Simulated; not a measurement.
# Zn2GaCuSe4, a composed functional: a self-consistent calculation at fixed positions

Program: an electronic-structure code (development build), plane waves with its own PAW datasets. The cell is a known structure type with other elements put in, at an estimated volume. It was generated, and needn't be a real material.

## Input

Lengths are in Å, energies in eV and positions fractional. Keys for the starting density, mixing and convergence are left out.

```yaml
crystal:
  lattice:
    - [0.0, 5.631719, 0.0]
    - [5.631719, 0.0, 0.0]
    - [2.815859, 2.815859, -5.559309]
  atoms:
    - { symbol: Zn, position: [0.75, 0.25, 0.5] }
    - { symbol: Zn, position: [0.25, 0.75, 0.5] }
    - { symbol: Ga, position: [0.0, 0.0, 0.0] }
    - { symbol: Cu, position: [0.5, 0.5, 0.0] }
    - { symbol: Se, position: [0.62745, 0.62745, 0.25288] }
    - { symbol: Se, position: [0.37255, 0.88033, 0.74712] }
    - { symbol: Se, position: [0.11967, 0.11967, 0.25288] }
    - { symbol: Se, position: [0.88033, 0.37255, 0.74712] }
kpoints:
  mp_grid: { grid: [4, 4, 3], shift: [0.0, 0.0, 0.5] }
magnetization:
  spin_polarized: false
scf:
  occupations: { method: fermi_dirac }
  lower_state_search: "off"
hamiltonian:
  pseudopotentials: { kind: paw }
  xc: { exchange: rpw86, correlation: lda }
basis:
  ecutwfc: 420
```

## Result

- Free energy: -39465.1818 eV per cell, -4933.1477 eV per atom (its zero depends on the PAW datasets)
- Energy extrapolated to zero smearing: -39465.1817 eV per cell
- Valence electrons: 120
- k-points at the start of the run: 17
- Spin: not polarised

Electrons near each atom are the smooth valence density's integral over a sphere (radii in Å: Zn 1.40, Ga 1.40, Cu 1.40, Se 1.40). The spheres may overlap, only waves up to 11 Å⁻¹ are summed, and the values aren't ionic charges.

| Atom | Electrons |
|---|---|
| Zn 1 | 11.40 |
| Zn 2 | 11.40 |
| Ga 3 | 12.15 |
| Cu 4 | 18.51 |
| Se 5 | 15.20 |
| Se 6 | 15.20 |
| Se 7 | 15.20 |
| Se 8 | 15.20 |

Long-wave Fourier components of the smooth valence density, as its integral over the cell times exp(-iG·r), in electrons:

| h k l | d, Å | Re | Im |
|---|---|---|---|
| 0 0 1 | 5.559 | 6.65 | 0.00 |
| 1 0 0 | 5.024 | -5.11 | 0.00 |
| 0 1 0 | 5.024 | -5.11 | 0.00 |
| 0 1 1 | 5.024 | -5.11 | 0.00 |
| 1 0 1 | 5.024 | -5.11 | 0.00 |
| 1 -1 0 | 3.982 | 7.35 | 0.00 |
| 1 1 1 | 3.982 | 7.35 | 0.00 |
| 1 -1 1 | 3.237 | 42.1 | -45.8 |
| 1 -1 -1 | 3.237 | 42.1 | 45.8 |
| 1 1 0 | 3.237 | 42.1 | -45.8 |
| 1 1 2 | 3.237 | 42.1 | 45.8 |
| 0 1 2 | 3.096 | -6.47 | 0.00 |
| 0 1 -1 | 3.096 | -6.47 | 0.00 |
| 1 0 2 | 3.096 | -6.47 | 0.00 |

This state isn't known to be the ground state.
